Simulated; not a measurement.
# MnAu2, r2SCAN: a self-consistent calculation at fixed positions

Program: an electronic-structure code (development build), plane waves with its own PAW datasets. The cell is a known structure type with other elements put in, at an estimated volume. It was generated, and needn't be a real material.

## Input

Lengths are in Å, energies in eV and positions fractional. Keys for the starting density, mixing and convergence are left out.

```yaml
crystal:
  lattice:
    - [0.0, 3.438534, 0.0]
    - [3.438534, 0.0, 0.0]
    - [1.719267, 1.719267, -4.175362]
  atoms:
    - { symbol: Mn, position: [0.0, 0.0, 0.0] }
    - { symbol: Au, position: [0.33, 0.33, 0.34] }
    - { symbol: Au, position: [0.67, 0.67, 0.66] }
kpoints:
  mp_grid: { grid: [6, 6, 4], shift: [0.0, 0.0, 0.5] }
magnetization:
  spin_polarized: false
scf:
  occupations: { method: fermi_dirac }
  lower_state_search: "off"
hamiltonian:
  pseudopotentials: { kind: paw }
  xc: r2scan
basis:
  ecutwfc: 500
```

## Result

- Free energy: -30228.7702 eV per cell, -10076.2567 eV per atom (its zero depends on the PAW datasets)
- Energy extrapolated to zero smearing: -30228.6717 eV per cell
- Valence electrons: 53
- k-points at the start of the run: 42
- Spin: not polarised

Electrons near each atom are the smooth valence density's integral over a sphere (radii in Å: Mn 1.40, Au 1.40). The spheres may overlap, only waves up to 11 Å⁻¹ are summed, and the values aren't ionic charges.

| Atom | Electrons |
|---|---|
| Mn 1 | 14.20 |
| Au 2 | 17.96 |
| Au 3 | 17.96 |

Long-wave Fourier components of the smooth valence density, as its integral over the cell times exp(-iG·r), in electrons:

| h k l | d, Å | Re | Im |
|---|---|---|---|
| 0 0 1 | 4.175 | -3.47 | 0.00 |
| 0 1 0 | 3.179 | -1.12 | 0.00 |
| 0 1 1 | 3.179 | -1.12 | 0.00 |
| 1 0 0 | 3.179 | -1.12 | 0.00 |
| 1 0 1 | 3.179 | -1.12 | 0.00 |
| 1 1 1 | 2.431 | 27.6 | 0.00 |
| 1 -1 0 | 2.431 | 27.6 | 0.00 |
| 0 1 2 | 2.163 | 24.0 | 0.00 |
| 0 1 -1 | 2.163 | 24.0 | 0.00 |
| 1 0 2 | 2.163 | 24.0 | 0.00 |
| 1 0 -1 | 2.163 | 24.0 | 0.00 |
| 1 1 0 | 2.101 | -0.34 | 0.00 |
| 1 1 2 | 2.101 | -0.34 | 0.00 |
| 1 -1 1 | 2.101 | -0.34 | 0.00 |

This state isn't known to be the ground state.
